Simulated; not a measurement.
# TbRu2Ge2, revPBE: a self-consistent calculation at fixed positions

Program: an electronic-structure code (development build), plane waves with its own PAW datasets. The cell is a known structure type with other elements put in, then strained and with its atoms displaced. It was generated, and needn't be a real material.

## Input

Lengths are in Å, energies in eV and positions fractional. Keys for the starting density, mixing and convergence are left out.

```yaml
crystal:
  lattice:
    - [-0.120353, 4.410696, 0.091617]
    - [4.381077, -0.120353, 0.038443]
    - [2.085609, 2.038517, -4.762144]
  atoms:
    - { symbol: Tb, position: [0.979417, 0.987271, 0.012197] }
    - { symbol: Ru, position: [0.742143, 0.237893, 0.511239] }
    - { symbol: Ru, position: [0.251242, 0.746365, 0.504617] }
    - { symbol: Ge, position: [0.365587, 0.352817, 0.279418] }
    - { symbol: Ge, position: [0.635593, 0.623487, 0.739544] }
kpoints:
  mp_grid: { grid: [5, 5, 4], shift: [0.0, 0.0, 0.5] }
magnetization:
  spin_polarized: false
scf:
  occupations: { method: fermi_dirac }
  lower_state_search: "off"
hamiltonian:
  pseudopotentials: { kind: paw }
  xc: revpbe
basis:
  ecutwfc: 420
```

## Result

- Free energy: -30315.1851 eV per cell, -6063.0370 eV per atom (its zero depends on the PAW datasets)
- Energy extrapolated to zero smearing: -30314.7307 eV per cell
- Valence electrons: 79
- k-points at the start of the run: 50
- Spin: not polarised

Electrons near each atom are the smooth valence density's integral over a sphere (radii in Å: Tb 1.40, Ru 1.40, Ge 1.40). The spheres may overlap, only waves up to 11 Å⁻¹ are summed, and the values aren't ionic charges.

| Atom | Electrons |
|---|---|
| Tb 1 | 16.77 |
| Ru 2 | 15.29 |
| Ru 3 | 15.29 |
| Ge 4 | 13.38 |
| Ge 5 | 13.36 |

Long-wave Fourier components of the smooth valence density, as its integral over the cell times exp(-iG·r), in electrons:

| h k l | d, Å | Re | Im |
|---|---|---|---|
| 0 0 1 | 4.823 | -13.9 | 0.31 |
| 1 0 0 | 4.073 | -1.53 | 1.87 |
| 0 1 0 | 4.015 | -0.05 | 0.06 |
| 0 1 1 | 3.955 | -0.93 | -0.17 |
| 1 0 1 | 3.941 | -0.57 | 1.66 |
| 1 -1 0 | 3.193 | 11.6 | -0.38 |
| 1 1 1 | 3.021 | 11.5 | 1.37 |
| 1 -1 -1 | 2.684 | 25.6 | 1.75 |
| 1 0 -1 | 2.652 | 26.0 | 3.04 |
| 1 -1 1 | 2.642 | 25.2 | -1.29 |
| 0 1 -1 | 2.616 | 24.0 | 3.51 |
| 1 1 0 | 2.612 | 24.6 | 3.17 |
| 0 1 2 | 2.567 | 24.4 | -1.38 |
| 1 0 2 | 2.544 | 24.6 | -2.03 |

This state isn't known to be the ground state.
